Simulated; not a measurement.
# ThAu2In, r2SCAN with spin-orbit coupling: a self-consistent calculation at fixed positions

Program: an electronic-structure code (development build), plane waves with its own PAW datasets. The cell is strained, with displaced atoms. It was generated, and needn't be a real material.

## Input

Lengths are in Å, energies in eV and positions fractional. Keys for the starting density, mixing and convergence are left out.

```yaml
crystal:
  lattice:
    - [0.062865, 3.529985, 3.602509]
    - [3.631886, 0.031634, 3.633739]
    - [3.564732, 3.494062, 0.098788]
  atoms:
    - { symbol: Th, position: [0.480455, 0.495852, 0.506554] }
    - { symbol: Au, position: [0.252783, 0.244427, 0.248722] }
    - { symbol: Au, position: [0.734887, 0.773545, 0.751157] }
    - { symbol: In, position: [0.024238, 0.989793, 0.986311] }
kpoints:
  mp_grid: { grid: [5, 5, 5], shift: [0.5, 0.0, 0.5] }
magnetization:
  noncollinear: true
  spin_orbit: true
scf:
  occupations: { method: fermi_dirac }
hamiltonian:
  pseudopotentials: { kind: paw_fr }
  xc: r2scan
basis:
  ecutwfc: 500
```

## Result

- Free energy: -45095.3586 eV per cell, -11273.8396 eV per atom (its zero depends on the PAW datasets)
- Energy extrapolated to zero smearing: -45095.3266 eV per cell
- Valence electrons: 63
- k-points at the start of the run: 63
- Spin: spinor wavefunctions, with every site's spin moment under 0.01 μB

Electrons near each atom are the smooth valence density's integral over a sphere (radii in Å: Th 1.40, Au 1.40, In 1.40). The spheres may overlap, only waves up to 11 Å⁻¹ are summed, and the values aren't ionic charges.

| Atom | Electrons |
|---|---|
| Th 1 | 8.51 |
| Au 2 | 17.98 |
| Au 3 | 17.99 |
| In 4 | 11.48 |

Long-wave Fourier components of the smooth valence density, as its integral over the cell times exp(-iG·r), in electrons:

| h k l | d, Å | Re | Im |
|---|---|---|---|
| 1 1 1 | 4.165 | 1.98 | -0.69 |
| 0 1 0 | 4.115 | 5.87 | 0.29 |
| 1 0 0 | 4.070 | 1.58 | -2.26 |
| 0 0 1 | 4.014 | 3.49 | 1.05 |
| 1 1 0 | 3.567 | -13.1 | 0.51 |
| 0 1 1 | 3.565 | -13.0 | 2.71 |
| 1 0 1 | 3.496 | -13.0 | -1.19 |
| 1 2 1 | 2.569 | 28.8 | -0.73 |
| 2 1 1 | 2.521 | 28.2 | 0.00 |
| 1 -1 0 | 2.498 | 27.6 | 0.71 |
| 1 1 2 | 2.494 | 27.9 | 0.35 |
| 1 0 -1 | 2.477 | 27.4 | -0.36 |
| 0 1 -1 | 2.473 | 27.5 | -1.07 |
| 2 2 1 | 2.180 | 5.07 | -0.94 |

This state isn't known to be the ground state.
